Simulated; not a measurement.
# O6W2, a composed functional: a self-consistent calculation at fixed positions

Program: an electronic-structure code (development build), plane waves with its own PAW datasets. The cell matches entry 1521534 of the Crystallography Open Database, at 1.000 times its volume per atom.

## Input

Lengths are in Å, energies in eV and positions fractional. Keys for the starting density, mixing and convergence are left out.

```yaml
crystal:
  lattice:
    - [5.558, 0.0, 0.0]
    - [0.0, 5.558, 0.0]
    - [0.0, 0.0, 3.745]
  atoms:
    - { symbol: O, position: [0.25, 0.25, 0.478] }
    - { symbol: O, position: [0.75, 0.75, 0.522] }
    - { symbol: W, position: [0.25, 0.25, 0.9271] }
    - { symbol: W, position: [0.75, 0.75, 0.0729] }
    - { symbol: O, position: [0.0, 0.0, 0.0] }
    - { symbol: O, position: [0.5, 0.0, 0.0] }
    - { symbol: O, position: [0.5, 0.5, 0.0] }
    - { symbol: O, position: [0.0, 0.5, 0.0] }
kpoints:
  mp_grid: { grid: [3, 3, 5], shift: [0.0, 0.0, 0.5] }
magnetization:
  spin_polarized: false
scf:
  occupations: { method: fermi_dirac, width: 0.0535 }
  lower_state_search: "off"
hamiltonian:
  pseudopotentials: { kind: paw }
  xc: { exchange: r2scan, correlation: pbesol }
total_charge: 1
basis:
  ecutwfc: 500
```

## Result

- Free energy: -24245.3897 eV per cell, -3030.6737 eV per atom (its zero depends on the PAW datasets)
- Energy extrapolated to zero smearing: -24245.3651 eV per cell
- Valence electrons: 63
- k-points at the start of the run: 9
- Spin: not polarised

Electrons near each atom are the smooth valence density's integral over a sphere (radii in Å: O 0.95, W 1.40). The spheres may overlap, only waves up to 11 Å⁻¹ are summed, and the values aren't ionic charges.

| Atom | Electrons |
|---|---|
| O 1 | 5.92 |
| O 2 | 5.92 |
| W 3 | 13.25 |
| W 4 | 13.25 |
| O 5 | 5.66 |
| O 6 | 5.66 |
| O 7 | 5.66 |
| O 8 | 5.66 |

Long-wave Fourier components of the smooth valence density, as its integral over the cell times exp(-iG·r), in electrons:

| h k l | d, Å | Re | Im |
|---|---|---|---|
| 1 1 0 | 3.930 | -27.8 | 0.00 |
| 1 -1 0 | 3.930 | 27.8 | 0.00 |
| 0 0 1 | 3.745 | 25.3 | 0.00 |
| 0 1 1 | 3.106 | 5.26 | 0.00 |
| 0 1 -1 | 3.106 | -5.26 | 0.00 |
| 1 0 1 | 3.106 | 5.26 | 0.00 |
| 1 0 -1 | 3.106 | -5.26 | 0.00 |
| 0 2 0 | 2.779 | -4.48 | 0.00 |
| 2 0 0 | 2.779 | -4.48 | 0.00 |
| 1 1 1 | 2.711 | -2.96 | 0.00 |
| 1 1 -1 | 2.711 | -2.96 | 0.00 |
| 1 -1 1 | 2.711 | 2.96 | 0.00 |
| 1 -1 -1 | 2.711 | 2.96 | 0.00 |
| 0 2 1 | 2.232 | 12.1 | 0.00 |

This state isn't known to be the ground state.
